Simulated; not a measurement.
# W2S4Zr4Ag2, a composed functional: a self-consistent calculation at fixed positions

Program: an electronic-structure code (development build), plane waves with its own PAW datasets. The cell is a stack of two films. It was generated, and needn't be a real material.

## Input

Lengths are in Å, energies in eV and positions fractional. Keys for the starting density, mixing and convergence are left out.

```yaml
crystal:
  lattice:
    - [3.299628, 0.059488, -0.031204]
    - [-0.869079, -3.094894, 0.047991]
    - [-0.241881, -0.334463, 25.896265]
  atoms:
    - { symbol: W, position: [0.870187, 0.015183, 0.112589] }
    - { symbol: W, position: [0.300778, 0.70561, 0.340164] }
    - { symbol: S, position: [0.54117, 0.320288, 0.054954] }
    - { symbol: S, position: [0.851256, 0.069116, 0.283276] }
    - { symbol: S, position: [0.650329, 0.386202, 0.168724] }
    - { symbol: S, position: [0.90218, 0.976896, 0.385525] }
    - { symbol: Zr, position: [0.662896, 0.792434, 0.511546] }
    - { symbol: Zr, position: [0.150378, 0.33308, 0.782525] }
    - { symbol: Zr, position: [0.113584, 0.338028, 0.602124] }
    - { symbol: Zr, position: [0.730257, 0.79057, 0.866727] }
    - { symbol: Ag, position: [0.656538, 0.831667, 0.683139] }
    - { symbol: Ag, position: [0.145496, 0.298548, 0.959101] }
kpoints:
  mp_grid: { grid: [6, 6, 1], shift: [0.0, 0.0, 0.5] }
magnetization:
  spin_polarized: false
scf:
  occupations: { method: fermi_dirac }
  lower_state_search: "off"
hamiltonian:
  pseudopotentials: { kind: paw }
  xc: { exchange: { rpw86: 0.79, rpbe: 0.21 }, correlation: lyp }
total_charge: -1
basis:
  ecutwfc: 420
```

## Result

- Free energy: -56623.3261 eV per cell, -4718.6105 eV per atom (its zero depends on the PAW datasets)
- Energy extrapolated to zero smearing: -56623.1785 eV per cell
- Valence electrons: 139
- k-points at the start of the run: 20
- Spin: not polarised

Electrons near each atom are the smooth valence density's integral over a sphere (radii in Å: W 1.40, S 1.32, Zr 1.40, Ag 1.40). The spheres may overlap, only waves up to 11 Å⁻¹ are summed, and the values aren't ionic charges.

| Atom | Electrons |
|---|---|
| W 1 | 12.78 |
| W 2 | 12.87 |
| S 3 | 5.64 |
| S 4 | 5.50 |
| S 5 | 5.69 |
| S 6 | 5.95 |
| Zr 7 | 10.03 |
| Zr 8 | 10.07 |
| Zr 9 | 10.06 |
| Zr 10 | 10.08 |
| Ag 11 | 18.13 |
| Ag 12 | 18.01 |

Long-wave Fourier components of the smooth valence density, as its integral over the cell times exp(-iG·r), in electrons:

| h k l | d, Å | Re | Im |
|---|---|---|---|
| 0 0 1 | 25.887 | 5.46 | 12.8 |
| 0 0 2 | 12.943 | -0.04 | -3.03 |
| 0 0 3 | 8.629 | 17.6 | 0.06 |
| 0 0 4 | 6.472 | -16.6 | -1.73 |
| 0 0 5 | 5.177 | -17.0 | 20.7 |
| 0 0 6 | 4.314 | 18.3 | 10.7 |
| 0 0 7 | 3.698 | -8.92 | 21.8 |
| 0 0 8 | 3.236 | -3.24 | 11.9 |
| 1 0 0 | 3.160 | 7.67 | 8.35 |
| 1 0 -1 | 3.141 | 11.9 | -3.83 |
| 1 0 1 | 3.133 | 8.14 | -6.25 |
| 1 0 -2 | 3.078 | -11.8 | -11.6 |
| 0 1 0 | 3.078 | 6.82 | 1.72 |
| 0 1 1 | 3.066 | -4.28 | -27.1 |

This state isn't known to be the ground state.
